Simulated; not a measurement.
# Mg2Sb2La, r2SCAN: a self-consistent calculation at fixed positions

Program: an electronic-structure code (development build), plane waves with its own PAW datasets. The cell is a known structure type with other elements put in, then strained and with its atoms displaced. It was generated, and needn't be a real material.

## Input

Lengths are in Å, energies in eV and positions fractional. Keys for the starting density, mixing and convergence are left out.

```yaml
crystal:
  lattice:
    - [4.615187, 0.112336, 0.013612]
    - [-2.210307, 4.122095, 0.048089]
    - [0.022678, 0.105601, 7.596664]
  atoms:
    - { symbol: Mg, position: [0.336645, 0.606307, 0.630487] }
    - { symbol: Mg, position: [0.688633, 0.390407, 0.368764] }
    - { symbol: Sb, position: [0.342061, 0.698583, 0.266506] }
    - { symbol: Sb, position: [0.637964, 0.368843, 0.734807] }
    - { symbol: La, position: [0.013269, 0.95208, 0.977647] }
kpoints:
  mp_grid: { grid: [5, 4, 3], shift: [0.0, 0.0, 0.0] }
magnetization:
  spin_polarized: false
scf:
  occupations: { method: gaussian, width: 0.0128 }
  lower_state_search: "off"
hamiltonian:
  pseudopotentials: { kind: paw }
  xc: r2scan
basis:
  ecutwfc: 500
```

## Result

- Free energy: -23118.4022 eV per cell, -4623.6804 eV per atom (its zero depends on the PAW datasets)
- Energy extrapolated to zero smearing: -23118.4022 eV per cell
- Valence electrons: 61
- k-points at the start of the run: 31
- Spin: not polarised

Electrons near each atom are the smooth valence density's integral over a sphere (radii in Å: Mg 1.40, Sb 1.40, La 1.40). The spheres may overlap, only waves up to 11 Å⁻¹ are summed, and the values aren't ionic charges.

| Atom | Electrons |
|---|---|
| Mg 1 | 9.18 |
| Mg 2 | 8.95 |
| Sb 3 | 13.32 |
| Sb 4 | 13.44 |
| La 5 | 8.15 |

Long-wave Fourier components of the smooth valence density, as its integral over the cell times exp(-iG·r), in electrons:

| h k l | d, Å | Re | Im |
|---|---|---|---|
| 0 0 1 | 7.595 | -6.31 | 1.27 |
| 0 1 0 | 4.173 | -17.9 | 4.15 |
| 1 0 0 | 4.120 | -14.5 | -0.79 |
| 1 -1 0 | 3.958 | -5.94 | -4.17 |
| 0 0 2 | 3.797 | -16.7 | 1.73 |
| 0 1 1 | 3.700 | 24.5 | -1.73 |
| 1 0 1 | 3.649 | 4.58 | -1.77 |
| 0 1 -1 | 3.617 | 3.97 | 4.42 |
| 1 0 -1 | 3.595 | 17.3 | 0.48 |
| 1 -1 -1 | 3.522 | 0.09 | -8.67 |
| 1 -1 1 | 3.498 | 14.7 | 4.73 |
| 0 1 2 | 2.847 | 17.9 | 0.90 |
| 1 0 2 | 2.817 | 4.28 | 2.27 |
| 0 1 -2 | 2.772 | 6.63 | -2.24 |

This state isn't known to be the ground state.
